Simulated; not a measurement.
# B6K2H6C, r2SCAN: a self-consistent calculation at fixed positions

Program: an electronic-structure code (development build), plane waves with its own PAW datasets. The cell is a crystal's, with a point defect. It was generated, and needn't be a real material.

## Input

Lengths are in Å, energies in eV and positions fractional. Keys for the starting density, mixing and convergence are left out.

```yaml
crystal:
  lattice:
    - [-0.096403, 4.39781, 4.459339]
    - [4.409105, -0.069439, 4.432375]
    - [4.292349, 4.25409, 0.047317]
  atoms:
    - { symbol: B, position: [0.869079, 0.139522, 0.12987] }
    - { symbol: B, position: [0.141566, 0.86069, 0.132839] }
    - { symbol: B, position: [0.143493, 0.856344, 0.860006] }
    - { symbol: B, position: [0.86515, 0.121656, 0.871481] }
    - { symbol: B, position: [0.136628, 0.139107, 0.868143] }
    - { symbol: B, position: [0.871402, 0.876892, 0.121173] }
    - { symbol: K, position: [0.254521, 0.243116, 0.258269] }
    - { symbol: K, position: [0.746998, 0.73059, 0.756081] }
    - { symbol: H, position: [0.746701, 0.246506, 0.252704] }
    - { symbol: H, position: [0.276087, 0.714289, 0.266593] }
    - { symbol: H, position: [0.247644, 0.726466, 0.763748] }
    - { symbol: H, position: [0.748302, 0.260805, 0.731062] }
    - { symbol: H, position: [0.262052, 0.259324, 0.753846] }
    - { symbol: H, position: [0.733219, 0.749655, 0.255597] }
    - { symbol: C, position: [0.50588, 0.51242, 0.392307] }
kpoints:
  mp_grid: { grid: [4, 4, 4], shift: [0.0, 0.0, 0.5] }
magnetization:
  spin_polarized: false
scf:
  occupations: { method: fermi_dirac }
  lower_state_search: "off"
hamiltonian:
  pseudopotentials: { kind: paw }
  xc: r2scan
basis:
  ecutwfc: 500
```

## Result

- Free energy: -4365.6398 eV per cell, -291.0427 eV per atom (its zero depends on the PAW datasets)
- Energy extrapolated to zero smearing: -4365.5342 eV per cell
- Valence electrons: 46
- k-points at the start of the run: 32
- Spin: not polarised

Electrons near each atom are the smooth valence density's integral over a sphere (radii in Å: B 1.15, K 1.40, H 0.66, C 1.06). The spheres may overlap, only waves up to 11 Å⁻¹ are summed, and the values aren't ionic charges.

| Atom | Electrons |
|---|---|
| B 1 | 4.03 |
| B 2 | 3.75 |
| B 3 | 3.93 |
| B 4 | 4.00 |
| B 5 | 3.82 |
| B 6 | 4.04 |
| K 7 | 7.82 |
| K 8 | 7.82 |
| H 9 | 0.94 |
| H 10 | 0.81 |
| H 11 | 0.95 |
| H 12 | 0.84 |
| H 13 | 0.87 |
| H 14 | 0.80 |
| C 15 | 3.07 |

Long-wave Fourier components of the smooth valence density, as its integral over the cell times exp(-iG·r), in electrons:

| h k l | d, Å | Re | Im |
|---|---|---|---|
| 1 0 0 | 5.176 | 5.36 | -0.09 |
| 0 1 0 | 5.134 | 5.13 | 0.22 |
| 1 1 1 | 5.025 | 6.91 | -1.70 |
| 0 0 1 | 4.954 | 6.72 | -1.78 |
| 1 1 0 | 4.422 | -0.13 | -1.11 |
| 0 1 1 | 4.395 | -0.96 | 1.29 |
| 1 0 1 | 4.356 | -0.67 | 2.55 |
| 1 -1 0 | 3.172 | 13.9 | -0.27 |
| 2 1 1 | 3.130 | 13.3 | 1.64 |
| 1 2 1 | 3.125 | 12.9 | 2.57 |
| 1 0 -1 | 3.109 | 13.0 | -1.25 |
| 0 1 -1 | 3.077 | 13.1 | -0.16 |
| 1 1 2 | 3.021 | 11.5 | 1.74 |
| 1 -1 -1 | 2.686 | -0.86 | 1.38 |

This state isn't known to be the ground state.
